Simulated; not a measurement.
# W2O4, r2SCAN: a self-consistent calculation at fixed positions

Program: an electronic-structure code (development build), plane waves with its own PAW datasets. The cell is a known structure type with other elements put in, at an estimated volume. It was generated, and needn't be a real material.

## Input

Lengths are in Å, energies in eV and positions fractional. Keys for the starting density, mixing and convergence are left out.

```yaml
crystal:
  lattice:
    - [4.56504081, 0.0, 0.0]
    - [0.0, 4.56504081, 0.0]
    - [0.0, 0.0, 3.00083723]
  atoms:
    - { symbol: W, position: [0.0, 0.0, 0.0], spin: 1.0 }
    - { symbol: W, position: [0.5, 0.5, 0.5], spin: 1.0 }
    - { symbol: O, position: [0.304, 0.304, 0.0] }
    - { symbol: O, position: [0.696, 0.696, 0.0] }
    - { symbol: O, position: [0.804, 0.196, 0.5] }
    - { symbol: O, position: [0.196, 0.804, 0.5] }
kpoints:
  mp_grid: { grid: [4, 4, 6], shift: [0.0, 0.0, 0.5] }
magnetization:
  spin_polarized: true
scf:
  occupations: { method: gaussian, width: 0.0695 }
hamiltonian:
  pseudopotentials: { kind: paw }
  xc: r2scan
basis:
  ecutwfc: 500
```

## Result

- Free energy: -23068.8456 eV per cell, -3844.8076 eV per atom (its zero depends on the PAW datasets)
- Energy extrapolated to zero smearing: -23068.8427 eV per cell
- Valence electrons: 52
- k-points at the start of the run: 18
- Spin: collinear
- Total spin moment of the cell: about 1.7 μB

Electrons near each atom are the smooth valence density's integral over a sphere (radii in Å: W 1.40, O 0.95). The spheres may overlap, only waves up to 11 Å⁻¹ are summed, and the values aren't ionic charges. The spin moments are the program's own, from other spheres that don't overlap.

| Atom | Electrons | Spin moment, μB |
|---|---|---|
| W 1 | 13.39 | 0.40 |
| W 2 | 13.39 | 0.40 |
| O 3 | 5.94 | 0.03 |
| O 4 | 5.94 | 0.03 |
| O 5 | 5.94 | 0.03 |
| O 6 | 5.94 | 0.03 |

Long-wave Fourier components of the smooth valence density, as its integral over the cell times exp(-iG·r), in electrons:

| h k l | d, Å | Re | Im |
|---|---|---|---|
| 1 1 0 | 3.228 | 17.7 | 0.00 |
| 1 -1 0 | 3.228 | 17.7 | 0.00 |
| 0 1 1 | 2.508 | 6.49 | 0.00 |
| 0 1 -1 | 2.508 | 6.49 | 0.00 |
| 1 0 1 | 2.508 | 6.49 | 0.00 |
| 1 0 -1 | 2.508 | 6.49 | 0.00 |
| 0 2 0 | 2.283 | -1.02 | 0.00 |
| 2 0 0 | 2.283 | -1.02 | 0.00 |
| 1 1 1 | 2.198 | -12.2 | 0.00 |
| 1 1 -1 | 2.198 | -12.2 | 0.00 |
| 1 -1 1 | 2.198 | 12.2 | 0.00 |
| 1 -1 -1 | 2.198 | 12.2 | 0.00 |
| 1 2 0 | 2.042 | 7.51 | 0.00 |
| 1 -2 0 | 2.042 | -7.51 | 0.00 |

This state isn't known to be the ground state.
